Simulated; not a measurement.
# S6PdTa2, r2SCAN: a self-consistent calculation at fixed positions

Program: an electronic-structure code (development build), plane waves with its own PAW datasets. The cell is strained, with displaced atoms. It was generated, and needn't be a real material.

## Input

Lengths are in Å, energies in eV and positions fractional. Keys for the starting density, mixing and convergence are left out.

```yaml
crystal:
  lattice:
    - [-0.062814, 3.283586, -0.036095]
    - [5.905277, -1.754933, -0.146056]
    - [-1.348571, 1.771114, -8.959667]
  atoms:
    - { symbol: S, position: [0.9891, 0.791606, 0.763074] }
    - { symbol: S, position: [0.012206, 0.186449, 0.248775] }
    - { symbol: Pd, position: [0.96874, 0.02773, 0.009517] }
    - { symbol: S, position: [0.80434, 0.702303, 0.141517] }
    - { symbol: S, position: [0.254517, 0.320161, 0.860874] }
    - { symbol: Ta, position: [0.322175, 0.905876, 0.308052] }
    - { symbol: Ta, position: [0.670075, 0.043903, 0.699693] }
    - { symbol: S, position: [0.38142, 0.245604, 0.539276] }
    - { symbol: S, position: [0.712647, 0.797524, 0.454125] }
kpoints:
  mp_grid: { grid: [6, 3, 2], shift: [0.0, 0.5, 0.5] }
magnetization:
  spin_polarized: false
scf:
  occupations: { method: fermi_dirac }
  lower_state_search: "off"
hamiltonian:
  pseudopotentials: { kind: paw }
  xc: r2scan
basis:
  ecutwfc: 500
```

## Result

- Free energy: -32315.9526 eV per cell, -3590.6614 eV per atom (its zero depends on the PAW datasets)
- Energy extrapolated to zero smearing: -32315.9394 eV per cell
- Valence electrons: 80
- k-points at the start of the run: 18
- Spin: not polarised

Electrons near each atom are the smooth valence density's integral over a sphere (radii in Å: S 1.32, Pd 1.40, Ta 1.40). The spheres may overlap, only waves up to 11 Å⁻¹ are summed, and the values aren't ionic charges.

| Atom | Electrons |
|---|---|
| S 1 | 5.59 |
| S 2 | 5.56 |
| Pd 3 | 17.50 |
| S 4 | 5.49 |
| S 5 | 5.37 |
| Ta 6 | 11.69 |
| Ta 7 | 11.30 |
| S 8 | 5.36 |
| S 9 | 5.85 |

Long-wave Fourier components of the smooth valence density, as its integral over the cell times exp(-iG·r), in electrons:

| h k l | d, Å | Re | Im |
|---|---|---|---|
| 0 0 1 | 8.973 | 5.99 | -1.12 |
| 0 1 0 | 5.832 | 35.5 | 0.42 |
| 0 1 -1 | 5.176 | -2.19 | -2.16 |
| 0 1 1 | 4.647 | 13.2 | -3.90 |
| 0 0 2 | 4.487 | -2.46 | -0.10 |
| 0 1 -2 | 3.777 | 3.24 | -3.00 |
| 0 1 2 | 3.370 | -0.88 | -5.50 |
| 1 -1 1 | 3.169 | 10.2 | 4.12 |
| 1 -1 0 | 3.109 | 11.7 | 4.29 |
| 1 0 0 | 3.088 | 9.13 | 2.77 |
| 1 0 1 | 3.079 | 10.9 | -0.34 |
| 0 0 3 | 2.991 | 13.6 | -2.96 |
| 0 2 0 | 2.916 | 6.45 | 0.00 |
| 1 -1 2 | 2.880 | 19.9 | 1.01 |

This state isn't known to be the ground state.
